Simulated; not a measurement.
# HoPt3, PBE: a self-consistent calculation at fixed positions

Program: an electronic-structure code (development build), plane waves with its own PAW datasets. The cell is strained, with displaced atoms. It was generated, and needn't be a real material.

## Input

Lengths are in Å, energies in eV and positions fractional. Keys for the starting density, mixing and convergence are left out.

```yaml
crystal:
  lattice:
    - [3.957347, 0.002145, -0.004585]
    - [0.002145, 3.941231, -0.009186]
    - [-0.004585, -0.009186, 3.923162]
  atoms:
    - { symbol: Ho, position: [0.995616, 0.019858, 0.989126] }
    - { symbol: Pt, position: [0.015275, 0.509875, 0.473317] }
    - { symbol: Pt, position: [0.489282, 0.985448, 0.504824] }
    - { symbol: Pt, position: [0.46399, 0.480433, 0.008498] }
kpoints:
  mp_grid: { grid: [5, 5, 5], shift: [0.5, 0.5, 0.5] }
magnetization:
  spin_polarized: false
scf:
  occupations: { method: fermi_dirac, width: 0.0181 }
  lower_state_search: "off"
hamiltonian:
  pseudopotentials: { kind: paw }
  xc: pbe
basis:
  ecutwfc: 420
```

## Result

- Free energy: -48887.5565 eV per cell, -12221.8891 eV per atom (its zero depends on the PAW datasets)
- Energy extrapolated to zero smearing: -48887.5370 eV per cell
- Valence electrons: 75
- k-points at the start of the run: 63
- Spin: not polarised

Electrons near each atom are the smooth valence density's integral over a sphere (radii in Å: Ho 1.40, Pt 1.40). The spheres may overlap, only waves up to 11 Å⁻¹ are summed, and the values aren't ionic charges.

| Atom | Electrons |
|---|---|
| Ho 1 | 19.53 |
| Pt 2 | 17.28 |
| Pt 3 | 17.24 |
| Pt 4 | 17.29 |

Long-wave Fourier components of the smooth valence density, as its integral over the cell times exp(-iG·r), in electrons:

| h k l | d, Å | Re | Im |
|---|---|---|---|
| 1 0 0 | 3.957 | 2.98 | -4.73 |
| 0 1 0 | 3.941 | 2.63 | -1.59 |
| 0 0 1 | 3.923 | 2.81 | -1.43 |
| 1 1 0 | 2.794 | 2.34 | 2.20 |
| 1 -1 0 | 2.791 | 2.57 | 3.58 |
| 1 0 -1 | 2.789 | 3.44 | 0.30 |
| 0 1 -1 | 2.787 | 2.50 | -7.79 |
| 1 0 1 | 2.783 | 2.88 | -0.88 |
| 0 1 1 | 2.774 | 2.73 | -0.98 |
| 1 1 -1 | 2.281 | 33.0 | 0.28 |
| 1 -1 1 | 2.276 | 33.9 | 3.36 |
| 1 -1 -1 | 2.272 | 33.8 | 0.60 |
| 1 1 1 | 2.271 | 33.7 | 3.05 |
| 2 0 0 | 1.979 | 27.1 | 2.87 |

This state isn't known to be the ground state.
